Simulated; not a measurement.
# Ge4Ba4Pt4, r2SCAN: a self-consistent calculation at fixed positions

Program: an electronic-structure code (development build), plane waves with its own PAW datasets. The cell is strained, with displaced atoms. It was generated, and needn't be a real material.

## Input

Lengths are in Å, energies in eV and positions fractional. Keys for the starting density, mixing and convergence are left out.

```yaml
crystal:
  lattice:
    - [6.464611, 0.00706, -0.005379]
    - [0.00706, 6.469505, 0.001137]
    - [-0.005379, 0.001137, 6.492665]
  atoms:
    - { symbol: Ge, position: [0.838128, 0.870378, 0.828734] }
    - { symbol: Ge, position: [0.615153, 0.146506, 0.323107] }
    - { symbol: Ge, position: [0.322862, 0.64142, 0.161977] }
    - { symbol: Ge, position: [0.146406, 0.385683, 0.65115] }
    - { symbol: Ba, position: [0.147932, 0.146511, 0.112547] }
    - { symbol: Ba, position: [0.367948, 0.854158, 0.627875] }
    - { symbol: Ba, position: [0.659581, 0.347813, 0.859298] }
    - { symbol: Ba, position: [0.864488, 0.636879, 0.377651] }
    - { symbol: Pt, position: [0.420657, 0.414338, 0.424476] }
    - { symbol: Pt, position: [0.112391, 0.567366, 0.939634] }
    - { symbol: Pt, position: [0.922958, 0.138854, 0.599239] }
    - { symbol: Pt, position: [0.609612, 0.894487, 0.071076] }
kpoints:
  mp_grid: { grid: [3, 3, 3], shift: [0.0, 0.0, 0.5] }
magnetization:
  spin_polarized: false
scf:
  occupations: { method: methfessel_paxton, width: 0.0178 }
  lower_state_search: "off"
hamiltonian:
  pseudopotentials: { kind: paw }
  xc: r2scan
basis:
  ecutwfc: 500
```

## Result

- Free energy: -91223.6446 eV per cell, -7601.9704 eV per atom (its zero depends on the PAW datasets)
- Energy extrapolated to zero smearing: -91223.6446 eV per cell
- Valence electrons: 168
- k-points at the start of the run: 14
- Spin: not polarised

Electrons near each atom are the smooth valence density's integral over a sphere (radii in Å: Ge 1.40, Ba 1.40, Pt 1.40). The spheres may overlap, only waves up to 11 Å⁻¹ are summed, and the values aren't ionic charges.

| Atom | Electrons |
|---|---|
| Ge 1 | 13.58 |
| Ge 2 | 13.49 |
| Ge 3 | 13.98 |
| Ge 4 | 13.98 |
| Ba 5 | 7.46 |
| Ba 6 | 7.46 |
| Ba 7 | 7.50 |
| Ba 8 | 7.47 |
| Pt 9 | 17.44 |
| Pt 10 | 17.65 |
| Pt 11 | 17.39 |
| Pt 12 | 17.42 |

Long-wave Fourier components of the smooth valence density, as its integral over the cell times exp(-iG·r), in electrons:

| h k l | d, Å | Re | Im |
|---|---|---|---|
| 0 0 1 | 6.493 | 1.62 | 1.51 |
| 0 1 0 | 6.470 | -6.75 | -3.91 |
| 1 0 0 | 6.465 | -0.49 | -2.25 |
| 1 0 -1 | 4.585 | 5.24 | -34.3 |
| 0 1 1 | 4.584 | 7.61 | 34.7 |
| 0 1 -1 | 4.582 | 1.00 | 31.8 |
| 1 1 0 | 4.578 | -2.72 | 36.5 |
| 1 0 1 | 4.577 | -1.86 | 36.0 |
| 1 -1 0 | 4.568 | -5.02 | 43.1 |
| 1 1 -1 | 3.743 | -22.6 | 9.81 |
| 1 1 1 | 3.740 | -12.3 | 0.34 |
| 1 -1 -1 | 3.738 | -7.53 | -1.11 |
| 1 -1 1 | 3.733 | -23.5 | 13.3 |
| 0 0 2 | 3.246 | 6.68 | -4.83 |

This state isn't known to be the ground state.
